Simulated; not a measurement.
# O2Pa2Br6, r2SCAN with spin-orbit coupling: a self-consistent calculation at fixed positions

Program: an electronic-structure code (development build), plane waves with its own PAW datasets. The cell matches entry 2106490 of the Crystallography Open Database, at 1.027 times its volume per atom.

## Input

Lengths are in Å, energies in eV and positions fractional. Keys for the starting density, mixing and convergence are left out.

```yaml
crystal:
  lattice:
    - [0.0, 3.905805, 0.0]
    - [8.531525, -1.952902, 0.0]
    - [3.780993, 0.0, -8.625623]
  atoms:
    - { symbol: O, position: [0.731, 0.462, 0.579] }
    - { symbol: O, position: [0.269, 0.538, 0.421] }
    - { symbol: Pa, position: [0.196, 0.392, 0.6849] }
    - { symbol: Pa, position: [0.804, 0.608, 0.3151] }
    - { symbol: Br, position: [0.33, 0.66, 0.7505] }
    - { symbol: Br, position: [0.67, 0.34, 0.2495] }
    - { symbol: Br, position: [0.6169, 0.2338, 0.9341] }
    - { symbol: Br, position: [0.3831, 0.7662, 0.0659] }
    - { symbol: Br, position: [0.0479, 0.0958, 0.6497] }
    - { symbol: Br, position: [0.9521, 0.9042, 0.3503] }
kpoints:
  mp_grid: { grid: [5, 3, 2], shift: [0.0, 0.0, 0.5] }
magnetization:
  noncollinear: true
  spin_orbit: true
scf:
  occupations: { method: fermi_dirac }
hamiltonian:
  pseudopotentials: { kind: paw_fr }
  xc: r2scan
basis:
  ecutwfc: 500
```

## Result

- Free energy: -45145.6452 eV per cell, -4514.5645 eV per atom (its zero depends on the PAW datasets)
- Energy extrapolated to zero smearing: -45145.6451 eV per cell
- Valence electrons: 80
- k-points at the start of the run: 15
- Spin: spinor wavefunctions, with every site's spin moment under 0.01 μB

Electrons near each atom are the smooth valence density's integral over a sphere (radii in Å: O 0.95, Pa 1.40, Br 1.40). The spheres may overlap, only waves up to 11 Å⁻¹ are summed, and the values aren't ionic charges.

| Atom | Electrons |
|---|---|
| O 1 | 5.85 |
| O 2 | 5.85 |
| Pa 3 | 9.76 |
| Pa 4 | 9.76 |
| Br 5 | 6.15 |
| Br 6 | 6.15 |
| Br 7 | 6.11 |
| Br 8 | 6.11 |
| Br 9 | 6.11 |
| Br 10 | 6.11 |

Long-wave Fourier components of the smooth valence density, as its integral over the cell times exp(-iG·r), in electrons:

| h k l | d, Å | Re | Im |
|---|---|---|---|
| 0 0 1 | 8.626 | -15.0 | 0.00 |
| 0 1 0 | 7.814 | -23.1 | 0.00 |
| 0 1 1 | 7.473 | 25.1 | 0.00 |
| 0 1 -1 | 4.895 | -0.59 | 0.00 |
| 0 1 2 | 4.647 | -1.39 | 0.00 |
| 0 0 2 | 4.313 | -10.3 | 0.00 |
| 0 2 1 | 4.259 | -18.8 | 0.00 |
| 0 2 0 | 3.907 | 3.30 | 0.00 |
| 1 0 0 | 3.789 | 0.94 | 0.00 |
| 1 -1 0 | 3.789 | 0.94 | 0.00 |
| 0 2 2 | 3.737 | 7.24 | 0.00 |
| 1 -1 -1 | 3.601 | 2.26 | 0.00 |
| 1 0 1 | 3.601 | 2.26 | 0.00 |
| 1 0 -1 | 3.351 | -19.8 | 0.00 |

This state isn't known to be the ground state.
